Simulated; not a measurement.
# YK2Ge2, a composed functional: a self-consistent calculation at fixed positions

Program: an electronic-structure code (development build), plane waves with its own PAW datasets. The cell is a known structure type with other elements put in, then strained and with its atoms displaced. It was generated, and needn't be a real material.

## Input

Lengths are in Å, energies in eV and positions fractional. Keys for the starting density, mixing and convergence are left out.

```yaml
crystal:
  lattice:
    - [-0.001966, 4.980418, 0.010583]
    - [4.950997, -0.001966, -0.006318]
    - [2.481919, 2.476826, -5.832105]
  atoms:
    - { symbol: "Y", position: [0.025138, 0.995942, 0.999408] }
    - { symbol: K, position: [0.758446, 0.247562, 0.51396] }
    - { symbol: K, position: [0.25009, 0.771437, 0.495874] }
    - { symbol: Ge, position: [0.377114, 0.358529, 0.257057] }
    - { symbol: Ge, position: [0.632487, 0.631111, 0.729455] }
kpoints:
  mp_grid: { grid: [4, 4, 3], shift: [0.0, 0.5, 0.5] }
magnetization:
  spin_polarized: false
scf:
  occupations: { method: fermi_dirac, width: 0.1171 }
  lower_state_search: "off"
hamiltonian:
  pseudopotentials: { kind: paw }
  xc:
    exchange: { pbe: { weight: 1.0, kappa: 0.931, mu: 0.2222 } }
    correlation: pbe
basis:
  ecutwfc: 420
```

## Result

- Free energy: -15522.9654 eV per cell, -3104.5931 eV per atom (its zero depends on the PAW datasets)
- Energy extrapolated to zero smearing: -15522.8616 eV per cell
- Valence electrons: 57
- k-points at the start of the run: 24
- Spin: not polarised

Electrons near each atom are the smooth valence density's integral over a sphere (radii in Å: Y 1.40, K 1.40, Ge 1.40). The spheres may overlap, only waves up to 11 Å⁻¹ are summed, and the values aren't ionic charges.

| Atom | Electrons |
|---|---|
| Y 1 | 8.66 |
| K 2 | 8.04 |
| K 3 | 8.06 |
| Ge 4 | 12.72 |
| Ge 5 | 12.75 |

Long-wave Fourier components of the smooth valence density, as its integral over the cell times exp(-iG·r), in electrons:

| h k l | d, Å | Re | Im |
|---|---|---|---|
| 0 0 1 | 5.834 | -8.42 | 0.40 |
| 1 0 0 | 4.588 | -8.62 | -0.70 |
| 1 0 1 | 4.574 | -9.16 | -1.29 |
| 0 1 1 | 4.562 | -9.11 | -1.01 |
| 0 1 0 | 4.553 | -6.95 | -0.38 |
| 1 -1 0 | 3.513 | 15.4 | -2.78 |
| 1 1 1 | 3.510 | 15.5 | 1.47 |
| 1 0 -1 | 3.072 | 20.7 | -1.94 |
| 0 1 2 | 3.062 | 20.0 | 2.02 |
| 1 0 2 | 3.059 | 22.4 | -0.04 |
| 0 1 -1 | 3.055 | 19.8 | 0.02 |
| 1 -1 -1 | 3.016 | 14.5 | -0.26 |
| 1 1 0 | 3.009 | 13.4 | -1.55 |
| 1 1 2 | 3.006 | 13.4 | -2.26 |

This state isn't known to be the ground state.
